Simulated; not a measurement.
# BeH, BLYP: a self-consistent calculation at fixed positions

Program: an electronic-structure code (development build), plane waves with its own PAW datasets. The cell is a known structure type with other elements put in, then strained and with its atoms displaced. It was generated, and needn't be a real material.

## Input

Lengths are in Å, energies in eV and positions fractional. Keys for the starting density, mixing and convergence are left out.

```yaml
crystal:
  lattice:
    - [0.027787, 2.040125, 1.940888]
    - [1.948695, 0.049015, 1.91966]
    - [2.014843, 2.085045, -0.017133]
  atoms:
    - { symbol: Be, position: [0.978831, 0.921766, 0.073087] }
    - { symbol: H, position: [0.555404, 0.479188, 0.490917] }
kpoints:
  mp_grid: { grid: [8, 8, 8], shift: [0.5, 0.0, 0.0] }
magnetization:
  spin_polarized: false
scf:
  occupations: { method: fermi_dirac }
  lower_state_search: "off"
hamiltonian:
  pseudopotentials: { kind: paw }
  xc: blyp
basis:
  ecutwfc: 420
```

## Result

- Free energy: -107.1960 eV per cell, -53.5980 eV per atom (its zero depends on the PAW datasets)
- Energy extrapolated to zero smearing: -107.1895 eV per cell
- Valence electrons: 3
- k-points at the start of the run: 256
- Spin: not polarised

Electrons near each atom are the smooth valence density's integral over a sphere (radii in Å: Be 1.31, H 0.66). The spheres may overlap, only waves up to 11 Å⁻¹ are summed, and the values aren't ionic charges.

| Atom | Electrons |
|---|---|
| Be 1 | 1.60 |
| H 2 | 0.63 |

Long-wave Fourier components of the smooth valence density, as its integral over the cell times exp(-iG·r), in electrons:

| h k l | d, Å | Re | Im |
|---|---|---|---|
| 0 0 1 | 2.335 | -0.39 | -0.13 |
| 1 1 1 | 2.307 | -0.38 | 0.13 |
| 1 0 0 | 2.268 | -0.37 | 0.22 |
| 0 1 0 | 2.235 | -0.43 | 0.00 |
| 1 0 1 | 2.036 | 0.45 | -0.14 |
| 0 1 1 | 1.966 | 0.40 | 0.08 |
| 1 1 0 | 1.939 | 0.37 | -0.14 |
| 1 1 2 | 1.449 | 0.18 | -0.01 |
| 2 1 1 | 1.406 | 0.12 | -0.12 |
| 0 1 -1 | 1.402 | 0.17 | -0.03 |
| 1 0 -1 | 1.394 | 0.13 | -0.11 |
| 1 -1 0 | 1.382 | 0.13 | -0.08 |
| 1 2 1 | 1.367 | 0.14 | -0.04 |
| 1 0 2 | 1.236 | -0.16 | 0.04 |

This state isn't known to be the ground state.
